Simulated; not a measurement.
# ErSe4Ag2Cs2, PBE: a self-consistent calculation at fixed positions

Program: an electronic-structure code (development build), plane waves with its own PAW datasets. The cell is a known structure type with other elements put in, at an estimated volume. It was generated, and needn't be a real material.

## Input

Lengths are in Å, energies in eV and positions fractional. Keys for the starting density, mixing and convergence are left out.

```yaml
crystal:
  lattice:
    - [6.33746994, 0.0, 0.0]
    - [3.16873447, -7.38332772, 0.0]
    - [0.0, 0.0, -6.3472081]
  atoms:
    - { symbol: Er, position: [0.0, 0.0, 0.0] }
    - { symbol: Se, position: [0.13618, 0.21242, 0.24098] }
    - { symbol: Se, position: [0.86382, 0.78758, 0.24098] }
    - { symbol: Se, position: [0.3486, 0.78758, 0.75902] }
    - { symbol: Se, position: [0.6514, 0.21242, 0.75902] }
    - { symbol: Ag, position: [0.0, 0.0, 0.5] }
    - { symbol: Ag, position: [0.5, 0.0, 0.0] }
    - { symbol: Cs, position: [0.5, 0.5, 0.2603] }
    - { symbol: Cs, position: [0.0, 0.5, 0.7397] }
kpoints:
  mp_grid: { grid: [3, 3, 3], shift: [0.0, 0.0, 0.5] }
magnetization:
  spin_polarized: true
scf:
  occupations: { method: fermi_dirac }
hamiltonian:
  pseudopotentials: { kind: paw }
  xc: pbe
basis:
  ecutwfc: 420
```

## Result

- Free energy: -60494.2495 eV per cell, -6721.5833 eV per atom (its zero depends on the PAW datasets)
- Energy extrapolated to zero smearing: -60494.1281 eV per cell
- Valence electrons: 142
- k-points at the start of the run: 14 (the crystal's symmetry wasn't imposed)
- Spin: collinear
- Total spin moment of the cell: about 3.0 μB

Electrons near each atom are the smooth valence density's integral over a sphere (radii in Å: Er 1.40, Se 1.40, Ag 1.40, Cs 1.40). The spheres may overlap, only waves up to 11 Å⁻¹ are summed, and the values aren't ionic charges. The spin moments are the program's own, from other spheres that don't overlap.

| Atom | Electrons | Spin moment, μB |
|---|---|---|
| Er 1 | 20.05 | 2.79 |
| Se 2 | 14.99 | 0.02 |
| Se 3 | 14.99 | 0.02 |
| Se 4 | 14.99 | 0.02 |
| Se 5 | 14.99 | 0.02 |
| Ag 6 | 17.99 | 0.01 |
| Ag 7 | 18.00 | 0.01 |
| Cs 8 | 6.68 | 0.00 |
| Cs 9 | 6.68 | 0.00 |

Long-wave Fourier components of the smooth valence density, as its integral over the cell times exp(-iG·r), in electrons:

| h k l | d, Å | Re | Im |
|---|---|---|---|
| 0 1 0 | 7.383 | 54.9 | 0.00 |
| 0 0 1 | 6.347 | 21.9 | 0.00 |
| 1 0 0 | 5.824 | 21.2 | 0.00 |
| 1 1 0 | 5.824 | 21.2 | 0.00 |
| 0 1 1 | 4.813 | 19.5 | 0.00 |
| 0 1 -1 | 4.813 | 19.5 | 0.00 |
| 1 0 1 | 4.291 | -13.1 | -22.4 |
| 1 0 -1 | 4.291 | -13.1 | 22.4 |
| 1 1 1 | 4.291 | -13.1 | 22.4 |
| 1 1 -1 | 4.291 | -13.1 | -22.4 |
| 1 -1 0 | 3.887 | 15.5 | 0.00 |
| 1 2 0 | 3.887 | 15.5 | 0.00 |
| 0 2 0 | 3.692 | 9.51 | 0.00 |
| 1 -1 1 | 3.315 | -11.7 | -49.2 |

This state isn't known to be the ground state. An open f shell has many self-consistent states, and a run often ends in a higher one.
